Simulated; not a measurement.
# Ir2Nb2, PBE: a self-consistent calculation at fixed positions

Program: an electronic-structure code (development build), plane waves with its own PAW datasets. The cell is strained, with displaced atoms. It was generated, and needn't be a real material.

## Input

Lengths are in Å, energies in eV and positions fractional. Keys for the starting density, mixing and convergence are left out.

```yaml
crystal:
  lattice:
    - [4.195977, 0.02282, 0.008363]
    - [0.02282, 4.154419, 0.017965]
    - [0.00801, 0.017207, 3.878953]
  atoms:
    - { symbol: Ir, position: [0.50365, 0.528738, 0.980156] }
    - { symbol: Ir, position: [0.000131, 0.956701, 0.026413] }
    - { symbol: Nb, position: [0.058524, 0.456277, 0.463137] }
    - { symbol: Nb, position: [0.504163, 0.913542, 0.472121] }
kpoints:
  mp_grid: { grid: [4, 4, 5], shift: [0.5, 0.0, 0.5] }
magnetization:
  spin_polarized: false
scf:
  occupations: { method: gaussian, width: 0.0563 }
  lower_state_search: "off"
hamiltonian:
  pseudopotentials: { kind: paw }
  xc: pbe
basis:
  ecutwfc: 420
```

## Result

- Free energy: -32976.0752 eV per cell, -8244.0188 eV per atom (its zero depends on the PAW datasets)
- Energy extrapolated to zero smearing: -32976.0718 eV per cell
- Valence electrons: 60
- k-points at the start of the run: 40
- Spin: not polarised

Electrons near each atom are the smooth valence density's integral over a sphere (radii in Å: Ir 1.40, Nb 1.40). The spheres may overlap, only waves up to 11 Å⁻¹ are summed, and the values aren't ionic charges.

| Atom | Electrons |
|---|---|
| Ir 1 | 16.18 |
| Ir 2 | 16.07 |
| Nb 3 | 11.48 |
| Nb 4 | 11.63 |

Long-wave Fourier components of the smooth valence density, as its integral over the cell times exp(-iG·r), in electrons:

| h k l | d, Å | Re | Im |
|---|---|---|---|
| 1 0 0 | 4.196 | -0.61 | -2.78 |
| 0 1 0 | 4.154 | -1.22 | 7.97 |
| 0 0 1 | 3.879 | 7.28 | -4.03 |
| 1 1 0 | 2.968 | 6.69 | -2.07 |
| 1 -1 0 | 2.936 | 8.17 | 6.52 |
| 1 0 1 | 2.854 | -0.08 | -0.74 |
| 0 1 1 | 2.848 | 0.77 | 0.37 |
| 1 0 -1 | 2.843 | 0.99 | 5.30 |
| 0 1 -1 | 2.823 | -0.04 | 4.76 |
| 1 1 1 | 2.368 | 23.5 | 4.02 |
| 1 1 -1 | 2.347 | 22.8 | 0.82 |
| 1 -1 -1 | 2.345 | 21.3 | -7.55 |
| 1 -1 1 | 2.337 | 22.5 | -4.87 |
| 2 0 0 | 2.098 | 19.4 | -3.17 |

This state isn't known to be the ground state.
